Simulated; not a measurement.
# Ga3Mg3Er3, PBE: a self-consistent calculation at fixed positions

Program: an electronic-structure code (development build), plane waves with its own PAW datasets. The cell is a known structure type with other elements put in, at an estimated volume. It was generated, and needn't be a real material.

## Input

Lengths are in Å, energies in eV and positions fractional. Keys for the starting density, mixing and convergence are left out.

```yaml
crystal:
  lattice:
    - [3.61546779, 6.26217021, 0.0]
    - [-3.61546779, 6.26217021, 0.0]
    - [0.0, 0.0, 4.36911006]
  atoms:
    - { symbol: Ga, position: [0.0, 0.0, 0.0] }
    - { symbol: Ga, position: [0.3333, 0.3334, 0.5] }
    - { symbol: Ga, position: [0.6667, 0.6666, 0.5] }
    - { symbol: Mg, position: [0.7572, 0.2428, 0.5] }
    - { symbol: Mg, position: [0.2428, 0.0, 0.5] }
    - { symbol: Mg, position: [0.0, 0.7572, 0.5] }
    - { symbol: Er, position: [0.4224, 0.5776, 0.0] }
    - { symbol: Er, position: [0.5776, 0.0, 0.0] }
    - { symbol: Er, position: [0.0, 0.4224, 0.0] }
kpoints:
  mp_grid: { grid: [3, 3, 4], shift: [0.0, 0.0, 0.0] }
magnetization:
  spin_polarized: false
scf:
  occupations: { method: fermi_dirac, width: 0.0124 }
hamiltonian:
  pseudopotentials: { kind: paw }
  xc: pbe
basis:
  ecutwfc: 420
```

## Result

- Free energy: -53381.4595 eV per cell, -5931.2733 eV per atom (its zero depends on the PAW datasets)
- Energy extrapolated to zero smearing: -53381.4304 eV per cell
- Valence electrons: 135
- k-points at the start of the run: 12
- Spin: not polarised

Electrons near each atom are the smooth valence density's integral over a sphere (radii in Å: Ga 1.40, Mg 1.40, Er 1.40). The spheres may overlap, only waves up to 11 Å⁻¹ are summed, and the values aren't ionic charges.

| Atom | Electrons |
|---|---|
| Ga 1 | 12.14 |
| Ga 2 | 12.14 |
| Ga 3 | 12.14 |
| Mg 4 | 9.01 |
| Mg 5 | 9.01 |
| Mg 6 | 9.01 |
| Er 7 | 20.01 |
| Er 8 | 20.01 |
| Er 9 | 20.01 |

Long-wave Fourier components of the smooth valence density, as its integral over the cell times exp(-iG·r), in electrons:

| h k l | d, Å | Re | Im |
|---|---|---|---|
| 0 1 0 | 6.262 | -5.24 | 0.00 |
| 1 0 0 | 6.262 | -5.22 | 0.00 |
| 1 1 0 | 6.262 | -5.22 | 0.00 |
| 0 0 1 | 4.369 | 17.4 | 0.00 |
| 1 -1 0 | 3.615 | 3.68 | 13.9 |
| 1 2 0 | 3.615 | 3.68 | 13.9 |
| 2 1 0 | 3.615 | 3.68 | -13.9 |
| 0 1 1 | 3.583 | -0.72 | 0.00 |
| 0 1 -1 | 3.583 | -0.72 | 0.00 |
| 1 0 1 | 3.583 | -0.73 | 0.00 |
| 1 0 -1 | 3.583 | -0.73 | 0.00 |
| 1 1 1 | 3.583 | -0.73 | 0.00 |
| 1 1 -1 | 3.583 | -0.73 | 0.00 |
| 0 2 0 | 3.131 | 24.5 | 0.00 |

This state isn't known to be the ground state.
